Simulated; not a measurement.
# Ag, a composed functional: a self-consistent calculation at fixed positions

Program: an electronic-structure code (development build), plane waves with its own PAW datasets. The system is an isolated atom, molecule or cluster in a periodic box.

## Input

Lengths are in Å, energies in eV and positions fractional. Keys for the starting density, mixing and convergence are left out.

```yaml
crystal:
  lattice:
    - [7.93036, 0.0, 0.0]
    - [0.0, 7.93036, 0.0]
    - [0.0, 0.0, 7.93036]
  atoms:
    - { symbol: Ag, position: [0.5, 0.5, 0.5], spin: 1.0 }
kpoints:
  mp_grid: { grid: [1, 1, 1], shift: [0.0, 0.0, 0.0] }
magnetization:
  spin_polarized: true
scf:
  occupations: { method: fermi_dirac }
hamiltonian:
  pseudopotentials: { kind: paw }
  xc:
    exchange: { pbe: { weight: 1.0, kappa: 1.284, mu: 0.2154 } }
    correlation: pbesol
basis:
  ecutwfc: 420
```

## Result

- Free energy: -7600.0757 eV per cell, -7600.0757 eV per atom (its zero depends on the PAW datasets)
- Energy extrapolated to zero smearing: -7600.0623 eV per cell
- Valence electrons: 19
- k-points at the start of the run: 1
- Spin: collinear
- Total spin moment of the cell: about 0.9 μB

Electrons near each atom are the smooth valence density's integral over a sphere (radii in Å: Ag 1.40). The spheres may overlap, only waves up to 11 Å⁻¹ are summed, and the values aren't ionic charges. The spin moments are the program's own, from other spheres that don't overlap.

| Atom | Electrons | Spin moment, μB |
|---|---|---|
| Ag 1 | 17.79 | 0.92 |

Long-wave Fourier components of the smooth valence density, as its integral over the cell times exp(-iG·r), in electrons:

| h k l | d, Å | Re | Im |
|---|---|---|---|
| 0 0 1 | 7.930 | -17.8 | 0.00 |
| 0 1 0 | 7.930 | -17.8 | 0.00 |
| 1 0 0 | 7.930 | -17.8 | 0.00 |
| 0 1 1 | 5.608 | 16.7 | 0.00 |
| 0 1 -1 | 5.608 | 16.7 | 0.00 |
| 1 0 1 | 5.608 | 16.7 | 0.00 |
| 1 0 -1 | 5.608 | 16.7 | 0.00 |
| 1 1 0 | 5.608 | 16.7 | 0.00 |
| 1 -1 0 | 5.608 | 16.7 | 0.00 |
| 1 1 1 | 4.579 | -15.7 | 0.00 |
| 1 1 -1 | 4.579 | -15.7 | 0.00 |
| 1 -1 1 | 4.579 | -15.7 | 0.00 |
| 1 -1 -1 | 4.579 | -15.7 | 0.00 |
| 0 0 2 | 3.965 | 14.9 | 0.00 |

This state isn't known to be the ground state.
